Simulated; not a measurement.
# BaAgIn3, PBE with spin-orbit coupling: a self-consistent calculation at fixed positions

Program: an electronic-structure code (development build), plane waves with its own PAW datasets. The cell is a known structure type with other elements put in, then strained and with its atoms displaced. It was generated, and needn't be a real material.

## Input

Lengths are in Å, energies in eV and positions fractional. Keys for the starting density, mixing and convergence are left out.

```yaml
crystal:
  lattice:
    - [0.002076, 5.023106, -0.003015]
    - [5.014862, 0.002076, -0.003926]
    - [2.512833, 2.515943, -5.585936]
  atoms:
    - { symbol: Ba, position: [0.014952, 0.984817, 0.040559] }
    - { symbol: Ag, position: [0.344868, 0.367408, 0.340758] }
    - { symbol: In, position: [0.620793, 0.582948, 0.844789] }
    - { symbol: In, position: [0.239933, 0.756143, 0.477526] }
    - { symbol: In, position: [0.730358, 0.213772, 0.511281] }
kpoints:
  mp_grid: { grid: [4, 4, 3], shift: [0.5, 0.0, 0.0] }
magnetization:
  noncollinear: true
  spin_orbit: true
scf:
  occupations: { method: fermi_dirac }
hamiltonian:
  pseudopotentials: { kind: paw_fr }
  xc: pbe
basis:
  ecutwfc: 420
```

## Result

- Free energy: -30347.4938 eV per cell, -6069.4988 eV per atom (its zero depends on the PAW datasets)
- Energy extrapolated to zero smearing: -30347.4515 eV per cell
- Valence electrons: 68
- k-points at the start of the run: 24
- Spin: spinor wavefunctions, with every site's spin moment under 0.01 μB

Electrons near each atom are the smooth valence density's integral over a sphere (radii in Å: Ba 1.40, Ag 1.40, In 1.40). The spheres may overlap, only waves up to 11 Å⁻¹ are summed, and the values aren't ionic charges.

| Atom | Electrons |
|---|---|
| Ba 1 | 7.37 |
| Ag 2 | 18.29 |
| In 3 | 11.45 |
| In 4 | 11.57 |
| In 5 | 11.50 |

Long-wave Fourier components of the smooth valence density, as its integral over the cell times exp(-iG·r), in electrons:

| h k l | d, Å | Re | Im |
|---|---|---|---|
| 0 0 1 | 5.582 | -17.7 | -7.61 |
| 1 0 1 | 4.583 | -11.9 | 10.1 |
| 1 0 0 | 4.579 | -10.8 | -6.77 |
| 0 1 1 | 4.577 | -7.74 | 9.82 |
| 0 1 0 | 4.572 | -10.7 | -5.86 |
| 1 1 1 | 3.550 | 8.95 | -12.1 |
| 1 -1 0 | 3.547 | 9.41 | -0.86 |
| 1 1 2 | 2.998 | 13.5 | -0.86 |
| 1 -1 -1 | 2.994 | 12.8 | 2.14 |
| 1 -1 1 | 2.994 | 18.1 | -7.31 |
| 1 1 0 | 2.993 | 17.2 | 7.80 |
| 1 0 2 | 2.992 | 15.1 | -10.5 |
| 0 1 2 | 2.991 | 12.8 | -12.8 |
| 1 0 -1 | 2.989 | 19.1 | 7.74 |

This state isn't known to be the ground state.
